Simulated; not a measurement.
# ZnRb2Se2Cl6, r2SCAN: a self-consistent calculation at fixed positions

Program: an electronic-structure code (development build), plane waves with its own PAW datasets. The cell is a known structure type with other elements put in, then strained and with its atoms displaced. It was generated, and needn't be a real material.

## Input

Lengths are in Å, energies in eV and positions fractional. Keys for the starting density, mixing and convergence are left out.

```yaml
crystal:
  lattice:
    - [6.552599, 0.042353, -0.029082]
    - [-3.239621, 5.495949, -0.033736]
    - [-3.297231, 1.754308, 7.441884]
  atoms:
    - { symbol: Zn, position: [0.995862, 0.00481, 0.997227] }
    - { symbol: Rb, position: [0.808506, 0.184067, 0.416211] }
    - { symbol: Rb, position: [0.188485, 0.808793, 0.585026] }
    - { symbol: Se, position: [0.64304, 0.381702, 0.87778] }
    - { symbol: Se, position: [0.371175, 0.611076, 0.117744] }
    - { symbol: Cl, position: [0.755131, 0.265024, 0.774779] }
    - { symbol: Cl, position: [0.751318, 0.729161, 0.774727] }
    - { symbol: Cl, position: [0.279479, 0.253747, 0.773607] }
    - { symbol: Cl, position: [0.236703, 0.752358, 0.20862] }
    - { symbol: Cl, position: [0.708687, 0.753441, 0.225324] }
    - { symbol: Cl, position: [0.259275, 0.294056, 0.232709] }
kpoints:
  mp_grid: { grid: [4, 4, 3], shift: [0.5, 0.5, 0.5] }
magnetization:
  spin_polarized: false
scf:
  occupations: { method: fermi_dirac }
  lower_state_search: "off"
hamiltonian:
  pseudopotentials: { kind: paw }
  xc: r2scan
basis:
  ecutwfc: 500
```

## Result

- Free energy: -27327.8169 eV per cell, -2484.3470 eV per atom (its zero depends on the PAW datasets)
- Energy extrapolated to zero smearing: -27327.7062 eV per cell
- Valence electrons: 104
- k-points at the start of the run: 24
- Spin: not polarised

Electrons near each atom are the smooth valence density's integral over a sphere (radii in Å: Zn 1.40, Rb 1.40, Se 1.40, Cl 1.28). The spheres may overlap, only waves up to 11 Å⁻¹ are summed, and the values aren't ionic charges.

| Atom | Electrons |
|---|---|
| Zn 1 | 11.25 |
| Rb 2 | 7.48 |
| Rb 3 | 7.48 |
| Se 4 | 16.70 |
| Se 5 | 16.93 |
| Cl 6 | 6.78 |
| Cl 7 | 6.67 |
| Cl 8 | 6.54 |
| Cl 9 | 6.57 |
| Cl 10 | 6.69 |
| Cl 11 | 6.92 |

Long-wave Fourier components of the smooth valence density, as its integral over the cell times exp(-iG·r), in electrons:

| h k l | d, Å | Re | Im |
|---|---|---|---|
| 0 0 1 | 7.442 | 25.8 | 0.66 |
| 1 0 0 | 5.471 | -4.70 | 0.97 |
| 1 -1 -1 | 5.431 | -8.19 | 1.62 |
| 0 1 0 | 5.377 | -7.83 | -0.48 |
| 1 0 -1 | 5.086 | 11.9 | -0.85 |
| 1 -1 0 | 5.009 | 11.5 | 0.94 |
| 0 1 1 | 4.912 | 8.05 | 0.35 |
| 0 1 -1 | 3.958 | -23.6 | 0.16 |
| 1 -1 -2 | 3.951 | -22.2 | 1.10 |
| 1 0 1 | 3.944 | -22.9 | 1.34 |
| 0 0 2 | 3.721 | -9.07 | -0.23 |
| 1 0 -2 | 3.535 | 40.3 | -1.27 |
| 1 -1 1 | 3.494 | 38.2 | -0.20 |
| 0 1 2 | 3.442 | 38.2 | 1.03 |

This state isn't known to be the ground state.
